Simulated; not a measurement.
# Pr2Hg2, PBE: a self-consistent calculation at fixed positions

Program: an electronic-structure code (development build), plane waves with its own PAW datasets. The cell matches entry 1523854 of the Crystallography Open Database, at 0.989 times its volume per atom.

## Input

Lengths are in Å, energies in eV and positions fractional. Keys for the starting density, mixing and convergence are left out.

```yaml
crystal:
  lattice:
    - [3.78543768, 3.78543768, 0.0]
    - [3.78543768, -3.78543768, 0.0]
    - [0.0, 0.0, 3.78543768]
  atoms:
    - { symbol: Pr, position: [0.0, 0.5, 0.5], spin: 2.0 }
    - { symbol: Pr, position: [0.5, 0.0, 0.5], spin: 2.0 }
    - { symbol: Hg, position: [0.0, 0.0, 0.0] }
    - { symbol: Hg, position: [0.5, 0.5, 0.0] }
kpoints:
  mp_grid: { grid: [4, 4, 5], shift: [0.0, 0.0, 0.5] }
magnetization:
  spin_polarized: true
scf:
  occupations: { method: fermi_dirac }
hamiltonian:
  pseudopotentials: { kind: paw }
  xc: pbe
basis:
  ecutwfc: 420
```

## Result

- Free energy: -41497.9467 eV per cell, -10374.4867 eV per atom (its zero depends on the PAW datasets)
- Energy extrapolated to zero smearing: -41497.7294 eV per cell
- Valence electrons: 66
- k-points at the start of the run: 42 (the crystal's symmetry wasn't imposed)
- Spin: collinear
- Total spin moment of the cell: about 5.3 μB

Electrons near each atom are the smooth valence density's integral over a sphere (radii in Å: Pr 1.40, Hg 1.40). The spheres may overlap, only waves up to 11 Å⁻¹ are summed, and the values aren't ionic charges. The spin moments are the program's own, from other spheres that don't overlap.

| Atom | Electrons | Spin moment, μB |
|---|---|---|
| Pr 1 | 10.46 | 2.36 |
| Pr 2 | 10.46 | 2.36 |
| Hg 3 | 18.69 | 0.04 |
| Hg 4 | 18.69 | 0.04 |

Long-wave Fourier components of the smooth valence density, as its integral over the cell times exp(-iG·r), in electrons:

| h k l | d, Å | Re | Im |
|---|---|---|---|
| 0 0 1 | 3.785 | 14.7 | 0.00 |
| 1 1 0 | 3.785 | 14.7 | 0.00 |
| 1 -1 0 | 3.785 | 14.7 | 0.00 |
| 1 1 1 | 2.677 | 31.9 | 0.00 |
| 1 1 -1 | 2.677 | 31.9 | 0.00 |
| 1 -1 1 | 2.677 | 31.9 | 0.00 |
| 1 -1 -1 | 2.677 | 31.9 | 0.00 |
| 2 0 0 | 2.677 | 31.9 | 0.00 |
| 0 2 0 | 2.677 | 31.9 | 0.00 |
| 2 0 1 | 2.186 | 11.1 | 0.00 |
| 2 0 -1 | 2.186 | 11.1 | 0.00 |
| 0 2 1 | 2.186 | 11.1 | 0.00 |
| 0 2 -1 | 2.186 | 11.0 | 0.00 |
| 0 0 2 | 1.893 | 18.2 | 0.00 |

This state isn't known to be the ground state. An open f shell has many self-consistent states, and a run often ends in a higher one.
